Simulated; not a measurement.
# ThAs, r2SCAN: a self-consistent calculation at fixed positions

Program: an electronic-structure code (development build), plane waves with its own PAW datasets. The cell is a known structure type with other elements put in, at an estimated volume. It was generated, and needn't be a real material.

## Input

Lengths are in Å, energies in eV and positions fractional. Keys for the starting density, mixing and convergence are left out.

```yaml
crystal:
  lattice:
    - [0.0, 2.978534, 2.978534]
    - [2.978534, 0.0, 2.978534]
    - [2.978534, 2.978534, 0.0]
  atoms:
    - { symbol: Th, position: [0.5, 0.5, 0.5] }
    - { symbol: As, position: [0.0, 0.0, 0.0] }
kpoints:
  mp_grid: { grid: [5, 5, 5], shift: [0.0, 0.0, 0.0] }
magnetization:
  spin_polarized: false
scf:
  occupations: { method: fermi_dirac }
  lower_state_search: "off"
hamiltonian:
  pseudopotentials: { kind: paw }
  xc: r2scan
basis:
  ecutwfc: 500
```

## Result

- Free energy: -18112.3701 eV per cell, -9056.1851 eV per atom (its zero depends on the PAW datasets)
- Energy extrapolated to zero smearing: -18112.3496 eV per cell
- Valence electrons: 27
- k-points at the start of the run: 10
- Spin: not polarised

Electrons near each atom are the smooth valence density's integral over a sphere (radii in Å: Th 1.40, As 1.40). The spheres may overlap, only waves up to 11 Å⁻¹ are summed, and the values aren't ionic charges.

| Atom | Electrons |
|---|---|
| Th 1 | 8.52 |
| As 2 | 14.44 |

Long-wave Fourier components of the smooth valence density, as its integral over the cell times exp(-iG·r), in electrons:

| h k l | d, Å | Re | Im |
|---|---|---|---|
| 0 0 1 | 3.439 | 6.19 | 0.00 |
| 0 1 0 | 3.439 | 6.19 | 0.00 |
| 1 0 0 | 3.439 | 6.19 | 0.00 |
| 1 1 1 | 3.439 | 6.19 | 0.00 |
| 0 1 1 | 2.978 | 13.8 | 0.00 |
| 1 0 1 | 2.978 | 13.8 | 0.00 |
| 1 1 0 | 2.978 | 13.8 | 0.00 |
| 0 1 -1 | 2.106 | 8.84 | 0.00 |
| 1 0 -1 | 2.106 | 8.84 | 0.00 |
| 1 1 2 | 2.106 | 8.84 | 0.00 |
| 1 2 1 | 2.106 | 8.84 | 0.00 |
| 1 -1 0 | 2.106 | 8.84 | 0.00 |
| 2 1 1 | 2.106 | 8.84 | 0.00 |
| 1 1 -1 | 1.796 | 5.77 | 0.00 |

This state isn't known to be the ground state.
